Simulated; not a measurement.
# Ir6Zr2Ag2, r2SCAN: a self-consistent calculation at fixed positions

Program: an electronic-structure code (development build), plane waves with its own PAW datasets. The cell is a stack of two films. It was generated, and needn't be a real material.

## Input

Lengths are in Å, energies in eV and positions fractional. Keys for the starting density, mixing and convergence are left out.

```yaml
crystal:
  lattice:
    - [3.535536, -0.018613, 0.019366]
    - [-0.023446, 4.871085, -0.013062]
    - [0.059217, -0.031707, 11.207852]
  atoms:
    - { symbol: Ir, position: [0.97901, 0.828829, 0.256513] }
    - { symbol: Ir, position: [0.027977, 0.83405, 0.593666] }
    - { symbol: Ir, position: [0.997555, 0.321329, 0.080346] }
    - { symbol: Ir, position: [0.033486, 0.350435, 0.412673] }
    - { symbol: Ir, position: [0.501577, 0.341646, 0.252125] }
    - { symbol: Ir, position: [0.490005, 0.352818, 0.587562] }
    - { symbol: Zr, position: [0.494894, 0.848396, 0.081448] }
    - { symbol: Zr, position: [0.520188, 0.841132, 0.423138] }
    - { symbol: Ag, position: [0.805778, 0.672825, 0.773058] }
    - { symbol: Ag, position: [0.325414, 0.162661, 0.869332] }
kpoints:
  mp_grid: { grid: [5, 4, 2], shift: [0.5, 0.0, 0.5] }
magnetization:
  spin_polarized: false
scf:
  occupations: { method: fermi_dirac }
  lower_state_search: "off"
hamiltonian:
  pseudopotentials: { kind: paw }
  xc: r2scan
basis:
  ecutwfc: 500
```

## Result

- Free energy: -95287.2741 eV per cell, -9528.7274 eV per atom (its zero depends on the PAW datasets)
- Energy extrapolated to zero smearing: -95287.1213 eV per cell
- Valence electrons: 164
- k-points at the start of the run: 20
- Spin: not polarised

Electrons near each atom are the smooth valence density's integral over a sphere (radii in Å: Ir 1.40, Zr 1.40, Ag 1.40). The spheres may overlap, only waves up to 11 Å⁻¹ are summed, and the values aren't ionic charges.

| Atom | Electrons |
|---|---|
| Ir 1 | 16.19 |
| Ir 2 | 16.06 |
| Ir 3 | 15.91 |
| Ir 4 | 16.12 |
| Ir 5 | 16.12 |
| Ir 6 | 15.78 |
| Zr 7 | 9.94 |
| Zr 8 | 10.33 |
| Ag 9 | 18.18 |
| Ag 10 | 17.94 |

Long-wave Fourier components of the smooth valence density, as its integral over the cell times exp(-iG·r), in electrons:

| h k l | d, Å | Re | Im |
|---|---|---|---|
| 0 0 1 | 11.207 | -13.0 | -10.5 |
| 0 0 2 | 5.604 | -9.33 | -2.92 |
| 0 1 0 | 4.871 | -5.49 | -6.88 |
| 0 1 -1 | 4.476 | 16.2 | -11.3 |
| 0 1 1 | 4.458 | -1.48 | -8.17 |
| 0 0 3 | 3.736 | -11.3 | 4.95 |
| 0 1 -2 | 3.686 | -4.27 | -20.2 |
| 0 1 2 | 3.666 | 12.7 | -11.2 |
| 1 0 0 | 3.535 | 7.07 | -1.96 |
| 1 0 1 | 3.382 | -4.45 | -7.34 |
| 1 0 -1 | 3.361 | -1.22 | 1.03 |
| 1 0 2 | 3.005 | 5.85 | -17.3 |
| 1 0 -2 | 2.976 | -7.63 | -9.73 |
| 0 1 -3 | 2.972 | -11.4 | -7.54 |

This state isn't known to be the ground state.
